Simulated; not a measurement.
# H6Na4K2B2, a composed functional: a self-consistent calculation at fixed positions

Program: an electronic-structure code (development build), plane waves with its own PAW datasets. The cell is a known structure type with other elements put in, at an estimated volume. It was generated, and needn't be a real material.

## Input

Lengths are in Å, energies in eV and positions fractional. Keys for the starting density, mixing and convergence are left out.

```yaml
crystal:
  lattice:
    - [5.98623, 0.0, 0.0]
    - [0.0, 5.553048, 0.0]
    - [0.0, 0.0, 5.519345]
  atoms:
    - { symbol: H, position: [0.25, 0.75, 0.0428] }
    - { symbol: H, position: [0.75, 0.25, 0.9572] }
    - { symbol: Na, position: [0.48, 0.75, 0.371] }
    - { symbol: Na, position: [0.02, 0.75, 0.371] }
    - { symbol: Na, position: [0.98, 0.25, 0.629] }
    - { symbol: Na, position: [0.52, 0.25, 0.629] }
    - { symbol: H, position: [0.25, 0.9623, 0.652] }
    - { symbol: H, position: [0.25, 0.5377, 0.652] }
    - { symbol: H, position: [0.75, 0.0377, 0.348] }
    - { symbol: H, position: [0.75, 0.4623, 0.348] }
    - { symbol: K, position: [0.75, 0.75, 0.9177] }
    - { symbol: K, position: [0.25, 0.25, 0.0823] }
    - { symbol: B, position: [0.25, 0.75, 0.7948] }
    - { symbol: B, position: [0.75, 0.25, 0.2052] }
kpoints:
  mp_grid: { grid: [3, 3, 3], shift: [0.5, 0.5, 0.5] }
magnetization:
  spin_polarized: false
scf:
  occupations: { method: fermi_dirac, width: 0.0319 }
  lower_state_search: "off"
hamiltonian:
  pseudopotentials: { kind: paw }
  xc: { exchange: { rpw86: 0.24, b88: 0.76 }, correlation: lyp }
basis:
  ecutwfc: 420
```

## Result

- Free energy: -9462.7210 eV per cell, -675.9086 eV per atom (its zero depends on the PAW datasets)
- Energy extrapolated to zero smearing: -9462.7057 eV per cell
- Valence electrons: 66
- k-points at the start of the run: 8
- Spin: not polarised

Electrons near each atom are the smooth valence density's integral over a sphere (radii in Å: H 0.66, Na 1.40, K 1.40, B 1.15). The spheres may overlap, only waves up to 11 Å⁻¹ are summed, and the values aren't ionic charges.

| Atom | Electrons |
|---|---|
| H 1 | 0.71 |
| H 2 | 0.71 |
| Na 3 | 8.40 |
| Na 4 | 8.40 |
| Na 5 | 8.40 |
| Na 6 | 8.40 |
| H 7 | 0.69 |
| H 8 | 0.69 |
| H 9 | 0.69 |
| H 10 | 0.69 |
| K 11 | 7.93 |
| K 12 | 7.93 |
| B 13 | 2.81 |
| B 14 | 2.81 |

Long-wave Fourier components of the smooth valence density, as its integral over the cell times exp(-iG·r), in electrons:

| h k l | d, Å | Re | Im |
|---|---|---|---|
| 0 0 1 | 5.519 | -8.37 | 0.00 |
| 1 1 0 | 4.071 | -2.27 | 0.00 |
| 1 -1 0 | 4.071 | 2.27 | 0.00 |
| 1 0 1 | 4.058 | -2.77 | 0.00 |
| 1 0 -1 | 4.058 | 2.77 | 0.00 |
| 0 1 1 | 3.915 | 10.8 | 0.00 |
| 0 1 -1 | 3.915 | -10.8 | 0.00 |
| 1 1 1 | 3.276 | -9.85 | 0.00 |
| 1 1 -1 | 3.276 | -9.85 | 0.00 |
| 1 -1 1 | 3.276 | 9.85 | 0.00 |
| 1 -1 -1 | 3.276 | 9.85 | 0.00 |
| 2 0 0 | 2.993 | 9.12 | 0.00 |
| 0 2 0 | 2.776 | -36.7 | 0.00 |
| 0 0 2 | 2.760 | 1.52 | 0.00 |

This state isn't known to be the ground state.
